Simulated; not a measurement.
# SH2, a composed functional: a self-consistent calculation at fixed positions

Program: an electronic-structure code (development build), plane waves with its own PAW datasets. The cell is a known structure type with other elements put in, then strained and with its atoms displaced. It was generated, and needn't be a real material.

## Input

Lengths are in Å, energies in eV and positions fractional. Keys for the starting density, mixing and convergence are left out.

```yaml
crystal:
  lattice:
    - [0.002694, 2.894232, 2.889957]
    - [2.902191, 0.001483, 2.891168]
    - [2.923757, 2.917009, -0.020083]
  atoms:
    - { symbol: S, position: [0.016178, 0.955266, 0.003651] }
    - { symbol: H, position: [0.263143, 0.200796, 0.247291] }
    - { symbol: H, position: [0.764105, 0.757458, 0.7434] }
kpoints:
  mp_grid: { grid: [5, 5, 5], shift: [0.0, 0.0, 0.0] }
magnetization:
  spin_polarized: false
scf:
  occupations: { method: fermi_dirac, width: 0.0608 }
  lower_state_search: "off"
hamiltonian:
  pseudopotentials: { kind: paw }
  xc: { exchange: r2scan, correlation: pbesol }
basis:
  ecutwfc: 500
```

## Result

- Free energy: -935.4926 eV per cell, -311.8309 eV per atom (its zero depends on the PAW datasets)
- Energy extrapolated to zero smearing: -935.4813 eV per cell
- Valence electrons: 8
- k-points at the start of the run: 63
- Spin: not polarised

Electrons near each atom are the smooth valence density's integral over a sphere (radii in Å: S 1.32, H 0.66). The spheres may overlap, only waves up to 11 Å⁻¹ are summed, and the values aren't ionic charges.

| Atom | Electrons |
|---|---|
| S 1 | 4.82 |
| H 2 | 0.36 |
| H 3 | 0.36 |

Long-wave Fourier components of the smooth valence density, as the integral over the cell of the density times exp(-iG·r), in electrons:

| h k l | d, Å | Re | Im |
|---|---|---|---|
| 0 0 1 | 3.380 | 2.99 | -0.07 |
| 1 1 1 | 3.349 | 2.74 | 0.46 |
| 0 1 0 | 3.347 | 3.04 | 0.85 |
| 1 0 0 | 3.345 | 2.94 | -0.30 |
| 0 1 1 | 2.912 | 1.34 | 0.47 |
| 1 0 1 | 2.905 | 1.37 | -0.25 |
| 1 1 0 | 2.901 | 1.36 | 0.41 |
| 1 1 2 | 2.065 | 1.39 | 0.16 |
| 1 0 -1 | 2.062 | 1.39 | -0.14 |
| 0 1 -1 | 2.060 | 1.37 | 0.28 |
| 1 2 1 | 2.048 | 1.27 | 0.42 |
| 1 -1 0 | 2.048 | 1.31 | -0.40 |
| 2 1 1 | 2.045 | 1.35 | 0.02 |
| 0 1 2 | 1.763 | 0.25 | 0.08 |

This state isn't known to be the ground state.
